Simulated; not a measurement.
# Cd, revPBE: a self-consistent calculation at fixed positions

Program: an electronic-structure code (development build), plane waves with its own PAW datasets. The cell is a known structure type with other elements put in, at an estimated volume. It was generated, and needn't be a real material.

## Input

Lengths are in Å, energies in eV and positions fractional. Keys for the starting density, mixing and convergence are left out.

```yaml
crystal:
  lattice:
    - [0.0, 2.418384, 2.418384]
    - [2.418384, 0.0, 2.418384]
    - [2.418384, 2.418384, 0.0]
  atoms:
    - { symbol: Cd, position: [0.0, 0.0, 0.0] }
kpoints:
  mp_grid: { grid: [6, 6, 6], shift: [0.0, 0.0, 0.0] }
magnetization:
  spin_polarized: false
scf:
  occupations: { method: cold, width: 0.0862 }
  lower_state_search: "off"
hamiltonian:
  pseudopotentials: { kind: paw }
  xc: revpbe
basis:
  ecutwfc: 420
```

## Result

- Free energy: -8260.2057 eV per cell, -8260.2057 eV per atom (its zero depends on the PAW datasets)
- Energy extrapolated to zero smearing: -8260.2046 eV per cell
- Valence electrons: 20
- k-points at the start of the run: 16
- Spin: not polarised

Electrons near each atom are the smooth valence density's integral over a sphere (radii in Å: Cd 1.40). The spheres may overlap, only waves up to 11 Å⁻¹ are summed, and the values aren't ionic charges.

| Atom | Electrons |
|---|---|
| Cd 1 | 18.58 |

Long-wave Fourier components of the smooth valence density, as its integral over the cell times exp(-iG·r), in electrons:

| h k l | d, Å | Re | Im |
|---|---|---|---|
| 0 1 0 | 2.792 | 12.8 | 0.00 |
| 1 0 0 | 2.792 | 12.8 | 0.00 |
| 0 0 1 | 2.792 | 12.8 | 0.00 |
| 1 1 1 | 2.792 | 12.8 | 0.00 |
| 0 1 1 | 2.418 | 11.3 | 0.00 |
| 1 0 1 | 2.418 | 11.3 | 0.00 |
| 1 1 0 | 2.418 | 11.3 | 0.00 |
| 1 -1 0 | 1.710 | 7.45 | 0.00 |
| 0 1 -1 | 1.710 | 7.45 | 0.00 |
| 1 0 -1 | 1.710 | 7.45 | 0.00 |
| 1 2 1 | 1.710 | 7.45 | 0.00 |
| 2 1 1 | 1.710 | 7.45 | 0.00 |
| 1 1 2 | 1.710 | 7.45 | 0.00 |
| 0 2 1 | 1.458 | 5.54 | 0.00 |

This state isn't known to be the ground state.
